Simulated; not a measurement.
# SmCuGa3, r2SCAN: a self-consistent calculation at fixed positions

Program: an electronic-structure code (development build), plane waves with its own PAW datasets. The cell is strained, with displaced atoms. It was generated, and needn't be a real material.

## Input

Lengths are in Å, energies in eV and positions fractional. Keys for the starting density, mixing and convergence are left out.

```yaml
crystal:
  lattice:
    - [0.005296, 4.193271, 0.008651]
    - [4.073044, 0.005296, -0.021358]
    - [2.066374, 2.088264, -5.1902]
  atoms:
    - { symbol: Sm, position: [0.160594, 0.13693, 0.693539] }
    - { symbol: Cu, position: [0.540619, 0.513422, 0.949116] }
    - { symbol: Ga, position: [0.867825, 0.401161, 0.205182] }
    - { symbol: Ga, position: [0.364827, 0.894145, 0.200573] }
    - { symbol: Ga, position: [0.775537, 0.76016, 0.500268] }
kpoints:
  mp_grid: { grid: [5, 5, 4], shift: [0.0, 0.0, 0.0] }
magnetization:
  spin_polarized: false
scf:
  occupations: { method: tetrahedron }
  lower_state_search: standard
hamiltonian:
  pseudopotentials: { kind: paw }
  xc: r2scan
basis:
  ecutwfc: 500
```

## Result

- Free energy: -26257.5542 eV per cell, -5251.5108 eV per atom (its zero depends on the PAW datasets)
- Valence electrons: 74
- k-points at the start of the run: 51
- Spin: not polarised

Electrons near each atom are the smooth valence density's integral over a sphere (radii in Å: Sm 1.40, Cu 1.40, Ga 1.40). The spheres may overlap, only waves up to 11 Å⁻¹ are summed, and the values aren't ionic charges.

| Atom | Electrons |
|---|---|
| Sm 1 | 13.73 |
| Cu 2 | 18.89 |
| Ga 3 | 12.25 |
| Ga 4 | 12.23 |
| Ga 5 | 12.41 |

Long-wave Fourier components of the smooth valence density, as its integral over the cell times exp(-iG·r), in electrons:

| h k l | d, Å | Re | Im |
|---|---|---|---|
| 0 0 1 | 5.184 | 7.28 | -4.33 |
| 1 0 0 | 3.893 | -8.11 | 5.07 |
| 1 0 1 | 3.882 | -11.5 | -3.18 |
| 0 1 1 | 3.804 | -10.7 | -4.12 |
| 0 1 0 | 3.777 | -8.70 | 3.94 |
| 1 1 1 | 2.925 | 13.9 | -5.57 |
| 1 -1 0 | 2.918 | 13.8 | -8.11 |
| 1 0 -1 | 2.672 | -20.5 | -2.53 |
| 1 0 2 | 2.661 | -19.3 | 5.59 |
| 0 1 2 | 2.649 | -17.8 | 2.10 |
| 0 1 -1 | 2.622 | -20.2 | -5.70 |
| 0 0 2 | 2.592 | -0.17 | -6.05 |
| 1 -1 -1 | 2.554 | -1.53 | -28.3 |
| 1 1 2 | 2.553 | -6.12 | 26.9 |

This state isn't known to be the ground state.
